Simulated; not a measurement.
# Cr2F11Au2Cs, revPBE: a self-consistent calculation at fixed positions

Program: an electronic-structure code (development build), plane waves with its own PAW datasets. The cell is a known structure type with other elements put in, at an estimated volume. It was generated, and needn't be a real material.

## Input

Lengths are in Å, energies in eV and positions fractional. Keys for the starting density, mixing and convergence are left out.

```yaml
crystal:
  lattice:
    - [0.0, 5.77426896, 0.0]
    - [5.77426896, 0.0, 0.0]
    - [2.88713448, 2.88713448, -7.19874162]
  atoms:
    - { symbol: Cr, position: [0.6258, 0.6258, 0.7484] }
    - { symbol: Cr, position: [0.3742, 0.3742, 0.2516] }
    - { symbol: F, position: [0.5865, 0.5865, 0.269] }
    - { symbol: F, position: [0.5865, 0.1445, 0.269] }
    - { symbol: F, position: [0.1445, 0.1445, 0.269] }
    - { symbol: F, position: [0.1445, 0.5865, 0.269] }
    - { symbol: F, position: [0.4135, 0.8555, 0.731] }
    - { symbol: F, position: [0.4135, 0.4135, 0.731] }
    - { symbol: F, position: [0.8555, 0.4135, 0.731] }
    - { symbol: F, position: [0.8555, 0.8555, 0.731] }
    - { symbol: F, position: [0.2485, 0.2485, 0.503] }
    - { symbol: F, position: [0.7515, 0.7515, 0.497] }
    - { symbol: F, position: [0.5, 0.5, 0.0] }
    - { symbol: Au, position: [0.75, 0.25, 0.5] }
    - { symbol: Au, position: [0.25, 0.75, 0.5] }
    - { symbol: Cs, position: [0.0, 0.0, 0.0] }
kpoints:
  mp_grid: { grid: [4, 4, 3], shift: [0.5, 0.5, 0.0] }
magnetization:
  spin_polarized: false
scf:
  occupations: { method: cold, width: 0.0529 }
  lower_state_search: "off"
hamiltonian:
  pseudopotentials: { kind: paw }
  xc: revpbe
basis:
  ecutwfc: 420
```

## Result

- Free energy: -47665.2748 eV per cell, -2979.0797 eV per atom (its zero depends on the PAW datasets)
- Energy extrapolated to zero smearing: -47665.2737 eV per cell
- Valence electrons: 152
- k-points at the start of the run: 16
- Spin: not polarised

Electrons near each atom are the smooth valence density's integral over a sphere (radii in Å: Cr 1.40, F 0.96, Au 1.40, Cs 1.40). The spheres may overlap, only waves up to 11 Å⁻¹ are summed, and the values aren't ionic charges.

| Atom | Electrons |
|---|---|
| Cr 1 | 15.59 |
| Cr 2 | 15.59 |
| F 3 | 6.71 |
| F 4 | 6.71 |
| F 5 | 6.71 |
| F 6 | 6.71 |
| F 7 | 6.71 |
| F 8 | 6.71 |
| F 9 | 6.71 |
| F 10 | 6.71 |
| F 11 | 6.70 |
| F 12 | 6.70 |
| F 13 | 6.80 |
| Au 14 | 17.46 |
| Au 15 | 17.46 |
| Cs 16 | 6.72 |

Long-wave Fourier components of the smooth valence density, as its integral over the cell times exp(-iG·r), in electrons:

| h k l | d, Å | Re | Im |
|---|---|---|---|
| 0 0 1 | 7.199 | -40.9 | 0.00 |
| 0 1 0 | 5.359 | -23.1 | 0.00 |
| 0 1 1 | 5.359 | -23.1 | 0.00 |
| 1 0 0 | 5.359 | -23.1 | 0.00 |
| 1 0 1 | 5.359 | -23.1 | 0.00 |
| 1 1 1 | 4.083 | 17.6 | 0.00 |
| 1 -1 0 | 4.083 | 17.6 | 0.00 |
| 0 1 2 | 3.691 | 19.8 | 0.00 |
| 0 1 -1 | 3.691 | 19.8 | 0.00 |
| 1 0 2 | 3.691 | 19.8 | 0.00 |
| 1 0 -1 | 3.691 | 19.8 | 0.00 |
| 0 0 2 | 3.599 | -17.6 | 0.00 |
| 1 1 0 | 3.551 | 24.4 | 0.00 |
| 1 1 2 | 3.551 | 24.4 | 0.00 |

This state isn't known to be the ground state.
